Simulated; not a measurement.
# PbNiF6, PBE +U: a self-consistent calculation at fixed positions

Program: an electronic-structure code (development build), plane waves with its own PAW datasets. The cell is strained, with displaced atoms. It was generated, and needn't be a real material.

## Input

Lengths are in Å, energies in eV and positions fractional. Keys for the starting density, mixing and convergence are left out.

```yaml
crystal:
  lattice:
    - [2.613823, 4.381108, -0.003018]
    - [-2.766654, 4.469345, 0.107359]
    - [-0.047922, -2.896189, 4.777278]
  atoms:
    - { symbol: Pb, position: [0.497679, 0.505945, 0.500043] }
    - { symbol: Ni, position: [0.99845, 0.004761, 0.999263] }
    - { symbol: F, position: [0.240692, 0.609094, 0.752733] }
    - { symbol: F, position: [0.904389, 0.23647, 0.766825] }
    - { symbol: F, position: [0.615724, 0.90688, 0.760863] }
    - { symbol: F, position: [0.754106, 0.379688, 0.236171] }
    - { symbol: F, position: [0.094197, 0.764747, 0.245625] }
    - { symbol: F, position: [0.380427, 0.09034, 0.237395] }
kpoints:
  mp_grid: { grid: [4, 4, 4], shift: [0.5, 0.5, 0.5] }
magnetization:
  spin_polarized: true
scf:
  occupations: { method: fermi_dirac, width: 0.0389 }
hamiltonian:
  pseudopotentials: { kind: paw }
  xc: pbe
  hubbard:
    projectors: all-electron-ortho-atomic
    sites:
      - { species: Ni, l: d, u_eff: 3.93 }
      - { species: F, l: p, u_eff: 0.0 }
    v: [{ species: [Ni, F], l: [d, p], v: 1.5, r_cut: 2.285 }]
basis:
  ecutwfc: 420
```

## Result

- Free energy: -22593.8206 eV per cell, -2824.2276 eV per atom (its zero depends on the PAW datasets)
- Energy extrapolated to zero smearing: -22593.8206 eV per cell
- Valence electrons: 74
- k-points at the start of the run: 32
- Spin: collinear
- Total spin moment of the cell: about 2.0 μB

Electrons near each atom are the smooth valence density's integral over a sphere (radii in Å: Pb 1.40, Ni 1.38, F 0.96). The spheres may overlap, only waves up to 11 Å⁻¹ are summed, and the values aren't ionic charges. The spin moments are the program's own, from other spheres that don't overlap.

| Atom | Electrons | Spin moment, μB |
|---|---|---|
| Pb 1 | 11.93 | 0.01 |
| Ni 2 | 17.67 | 1.62 |
| F 3 | 6.66 | 0.04 |
| F 4 | 6.68 | 0.04 |
| F 5 | 6.67 | 0.04 |
| F 6 | 6.67 | 0.04 |
| F 7 | 6.68 | 0.04 |
| F 8 | 6.67 | 0.05 |

Long-wave Fourier components of the smooth valence density, as its integral over the cell times exp(-iG·r), in electrons:

| h k l | d, Å | Re | Im |
|---|---|---|---|
| 0 0 1 | 4.808 | 7.83 | 0.07 |
| 0 1 0 | 4.498 | 7.73 | -0.35 |
| 1 0 0 | 4.292 | 7.15 | -0.06 |
| 1 1 -1 | 4.202 | 7.65 | -0.35 |
| 1 0 -1 | 3.875 | 26.6 | 0.81 |
| 0 1 -1 | 3.834 | 26.4 | -1.23 |
| 1 1 0 | 3.808 | 26.8 | -0.35 |
| 0 1 1 | 2.919 | 18.4 | -1.67 |
| 1 0 1 | 2.790 | 17.3 | 0.87 |
| 1 1 -2 | 2.765 | 16.8 | -0.92 |
| 1 -1 0 | 2.687 | 4.70 | 0.93 |
| 1 2 -1 | 2.622 | 4.53 | -1.57 |
| 2 1 -1 | 2.550 | 3.72 | -0.72 |
| 1 0 -2 | 2.458 | 5.60 | -0.60 |

This state isn't known to be the ground state.
